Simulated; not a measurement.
# Ag2F6Rb2Sb2, a composed functional: a self-consistent calculation at fixed positions

Program: an electronic-structure code (development build), plane waves with its own PAW datasets. The cell is a known structure type with other elements put in, then strained and with its atoms displaced. It was generated, and needn't be a real material.

## Input

Lengths are in Å, energies in eV and positions fractional. Keys for the starting density, mixing and convergence are left out.

```yaml
crystal:
  lattice:
    - [7.445287, 0.014086, -0.041162]
    - [-1.006631, 4.176257, 0.013153]
    - [-2.979147, -2.32181, 7.566653]
  atoms:
    - { symbol: Ag, position: [0.774876, 0.447836, 0.061813] }
    - { symbol: Ag, position: [0.233163, 0.584438, 0.916188] }
    - { symbol: F, position: [0.445156, 0.397647, 0.330576] }
    - { symbol: F, position: [0.565493, 0.607435, 0.694999] }
    - { symbol: Rb, position: [0.679068, 0.027727, 0.33902] }
    - { symbol: Rb, position: [0.305754, 0.970538, 0.637479] }
    - { symbol: Sb, position: [0.174185, 0.351096, 0.214262] }
    - { symbol: Sb, position: [0.854172, 0.714125, 0.799203] }
    - { symbol: F, position: [0.120253, 0.299816, 0.406513] }
    - { symbol: F, position: [0.906585, 0.715937, 0.591824] }
    - { symbol: F, position: [0.248515, 0.784576, 0.296739] }
    - { symbol: F, position: [0.756962, 0.235893, 0.718203] }
kpoints:
  mp_grid: { grid: [3, 5, 3], shift: [0.5, 0.0, 0.5] }
magnetization:
  spin_polarized: false
scf:
  occupations: { method: cold, width: 0.175 }
  lower_state_search: "off"
hamiltonian:
  pseudopotentials: { kind: paw }
  xc: { exchange: { slater: 0.49, b88: 0.51 }, correlation: pbe }
total_charge: 2
basis:
  ecutwfc: 420
```

## Result

- Free energy: -39016.2390 eV per cell, -3251.3532 eV per atom (its zero depends on the PAW datasets)
- Energy extrapolated to zero smearing: -39016.2338 eV per cell
- Valence electrons: 126
- k-points at the start of the run: 23
- Spin: not polarised

Electrons near each atom are the smooth valence density's integral over a sphere (radii in Å: Ag 1.40, F 0.96, Rb 1.40, Sb 1.40). The spheres may overlap, only waves up to 11 Å⁻¹ are summed, and the values aren't ionic charges.

| Atom | Electrons |
|---|---|
| Ag 1 | 17.80 |
| Ag 2 | 17.80 |
| F 3 | 6.75 |
| F 4 | 6.70 |
| Rb 5 | 7.43 |
| Rb 6 | 7.45 |
| Sb 7 | 14.18 |
| Sb 8 | 13.47 |
| F 9 | 6.74 |
| F 10 | 6.69 |
| F 11 | 6.83 |
| F 12 | 6.71 |

Long-wave Fourier components of the smooth valence density, as its integral over the cell times exp(-iG·r), in electrons:

| h k l | d, Å | Re | Im |
|---|---|---|---|
| 0 0 1 | 7.554 | 9.29 | 1.80 |
| 1 0 0 | 6.578 | 11.0 | -2.09 |
| 1 0 -1 | 6.481 | 24.4 | 1.29 |
| 1 0 1 | 4.171 | -9.90 | 5.62 |
| 1 0 -2 | 4.098 | -15.2 | 2.64 |
| 0 1 -1 | 4.055 | 0.37 | 1.31 |
| 1 -1 0 | 4.046 | -5.87 | -1.07 |
| 0 1 0 | 3.997 | -35.4 | 4.76 |
| 0 0 2 | 3.777 | -16.5 | 5.70 |
| 1 -1 1 | 3.625 | 0.65 | -0.22 |
| 2 0 -1 | 3.620 | -5.87 | 0.64 |
| 1 -1 -1 | 3.512 | -25.9 | -1.15 |
| 1 1 -1 | 3.302 | 8.04 | -4.78 |
| 2 0 0 | 3.289 | -40.4 | 1.45 |

This state isn't known to be the ground state.
